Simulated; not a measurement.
# C3BSiH11, PBE: a self-consistent calculation at fixed positions

Program: an electronic-structure code (development build), plane waves with its own PAW datasets. The system is an isolated atom, molecule or cluster in a periodic box.

## Input

Lengths are in Å, energies in eV and positions fractional. Keys for the starting density, mixing and convergence are left out.

```yaml
crystal:
  lattice:
    - [12.567392, 0.0, 0.0]
    - [0.0, 11.527459, 0.0]
    - [0.0, 0.0, 11.107755]
  atoms:
    - { symbol: C, position: [0.517005652, 0.426799047, 0.580784996] }
    - { symbol: C, position: [0.612549971, 0.424692377, 0.498918922] }
    - { symbol: B, position: [0.665511942, 0.553870085, 0.492767258] }
    - { symbol: C, position: [0.424459121, 0.439143191, 0.514515435] }
    - { symbol: Si, position: [0.396426987, 0.595970116, 0.476212681] }
    - { symbol: H, position: [0.528019263, 0.480819247, 0.644761285] }
    - { symbol: H, position: [0.520903893, 0.342304793, 0.622382773] }
    - { symbol: H, position: [0.68155186, 0.364868403, 0.523606905] }
    - { symbol: H, position: [0.586684486, 0.400556255, 0.406143782] }
    - { symbol: H, position: [0.686020429, 0.598067327, 0.391186538] }
    - { symbol: H, position: [0.685474215, 0.600449559, 0.575965893] }
    - { symbol: H, position: [0.419143156, 0.387238451, 0.432969161] }
    - { symbol: H, position: [0.351513634, 0.413722818, 0.567579533] }
    - { symbol: H, position: [0.4074552, 0.602529783, 0.355238715] }
    - { symbol: H, position: [0.313979571, 0.638352515, 0.520217711] }
    - { symbol: H, position: [0.483297064, 0.657695207, 0.517586141] }
kpoints:
  mp_grid: { grid: [1, 1, 1], shift: [0.0, 0.0, 0.0] }
magnetization:
  spin_polarized: false
scf:
  occupations: { method: fermi_dirac, width: 0.0427 }
  lower_state_search: "off"
hamiltonian:
  pseudopotentials: { kind: paw }
  xc: pbe
basis:
  ecutwfc: 420
```

## Result

- Free energy: -1717.1915 eV per cell, -107.3245 eV per atom (its zero depends on the PAW datasets)
- Energy extrapolated to zero smearing: -1717.1915 eV per cell
- Valence electrons: 30
- k-points at the start of the run: 1
- Spin: not polarised

Electrons near each atom are the smooth valence density's integral over a sphere (radii in Å: C 1.06, B 1.15, Si 1.40, H 0.66). The spheres may overlap, only waves up to 11 Å⁻¹ are summed, and the values aren't ionic charges.

| Atom | Electrons |
|---|---|
| C 1 | 5.08 |
| C 2 | 4.53 |
| B 3 | 3.24 |
| C 4 | 4.73 |
| Si 5 | 4.67 |
| H 6 | 1.08 |
| H 7 | 0.91 |
| H 8 | 0.81 |
| H 9 | 0.85 |
| H 10 | 0.75 |
| H 11 | 0.88 |
| H 12 | 0.88 |
| H 13 | 0.84 |
| H 14 | 0.81 |
| H 15 | 0.88 |
| H 16 | 0.79 |

Long-wave Fourier components of the smooth valence density, as its integral over the cell times exp(-iG·r), in electrons:

| h k l | d, Å | Re | Im |
|---|---|---|---|
| 1 0 0 | 12.567 | -22.2 | 2.15 |
| 0 1 0 | 11.527 | -24.2 | -1.87 |
| 0 0 1 | 11.108 | -26.4 | 1.81 |
| 1 1 0 | 8.495 | 19.3 | 0.62 |
| 1 -1 0 | 8.495 | 16.6 | -4.73 |
| 1 0 1 | 8.323 | 19.1 | -3.86 |
| 1 0 -1 | 8.323 | 19.7 | 0.03 |
| 0 1 1 | 7.999 | 23.3 | 0.17 |
| 0 1 -1 | 7.999 | 19.3 | 3.25 |
| 1 1 1 | 6.748 | -18.5 | 0.96 |
| 1 1 -1 | 6.748 | -15.5 | -1.95 |
| 1 -1 1 | 6.748 | -12.5 | 6.03 |
| 1 -1 -1 | 6.748 | -16.3 | 2.32 |
| 2 0 0 | 6.284 | 6.79 | -0.75 |

This state isn't known to be the ground state.
